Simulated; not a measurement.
# LaSiAl2Ru2, a composed functional: a self-consistent calculation at fixed positions

Program: an electronic-structure code (development build), plane waves with its own PAW datasets. The cell is a known structure type with other elements put in, at an estimated volume. It was generated, and needn't be a real material.

## Input

Lengths are in Å, energies in eV and positions fractional. Keys for the starting density, mixing and convergence are left out.

```yaml
crystal:
  lattice:
    - [4.359234, 0.0, 0.0]
    - [0.0, 4.359234, 0.0]
    - [0.0, 0.0, 5.861282]
  atoms:
    - { symbol: La, position: [0.0, 0.0, 0.5] }
    - { symbol: Si, position: [0.0, 0.0, 0.0] }
    - { symbol: Al, position: [0.5, 0.5, 0.2537] }
    - { symbol: Al, position: [0.5, 0.5, 0.7463] }
    - { symbol: Ru, position: [0.0, 0.5, 0.0] }
    - { symbol: Ru, position: [0.5, 0.0, 0.0] }
kpoints:
  mp_grid: { grid: [4, 4, 3], shift: [0.5, 0.5, 0.5] }
magnetization:
  spin_polarized: false
scf:
  occupations: { method: fermi_dirac }
  lower_state_search: "off"
hamiltonian:
  pseudopotentials: { kind: paw }
  xc: { exchange: { pbe: 0.15, rpw86: 0.85 }, correlation: lda }
basis:
  ecutwfc: 420
```

## Result

- Free energy: -20073.0128 eV per cell, -3345.5021 eV per atom (its zero depends on the PAW datasets)
- Energy extrapolated to zero smearing: -20072.9650 eV per cell
- Valence electrons: 53
- k-points at the start of the run: 6
- Spin: not polarised

Electrons near each atom are the smooth valence density's integral over a sphere (radii in Å: La 1.40, Si 1.40, Al 1.40, Ru 1.40). The spheres may overlap, only waves up to 11 Å⁻¹ are summed, and the values aren't ionic charges.

| Atom | Electrons |
|---|---|
| La 1 | 8.25 |
| Si 2 | 4.81 |
| Al 3 | 2.21 |
| Al 4 | 2.21 |
| Ru 5 | 15.58 |
| Ru 6 | 15.58 |

Long-wave Fourier components of the smooth valence density, as its integral over the cell times exp(-iG·r), in electrons:

| h k l | d, Å | Re | Im |
|---|---|---|---|
| 0 0 1 | 5.861 | 22.5 | 0.00 |
| 0 1 0 | 4.359 | 5.90 | 0.00 |
| 1 0 0 | 4.359 | 5.90 | 0.00 |
| 0 1 1 | 3.498 | -3.37 | 0.00 |
| 0 1 -1 | 3.498 | -3.37 | 0.00 |
| 1 0 1 | 3.498 | -3.37 | 0.00 |
| 1 0 -1 | 3.498 | -3.37 | 0.00 |
| 1 1 0 | 3.082 | -13.5 | 0.00 |
| 1 -1 0 | 3.082 | -13.5 | 0.00 |
| 0 0 2 | 2.931 | 22.8 | 0.00 |
| 1 1 1 | 2.728 | -20.2 | 0.00 |
| 1 1 -1 | 2.728 | -20.2 | 0.00 |
| 1 -1 1 | 2.728 | -20.2 | 0.00 |
| 1 -1 -1 | 2.728 | -20.2 | 0.00 |

This state isn't known to be the ground state.
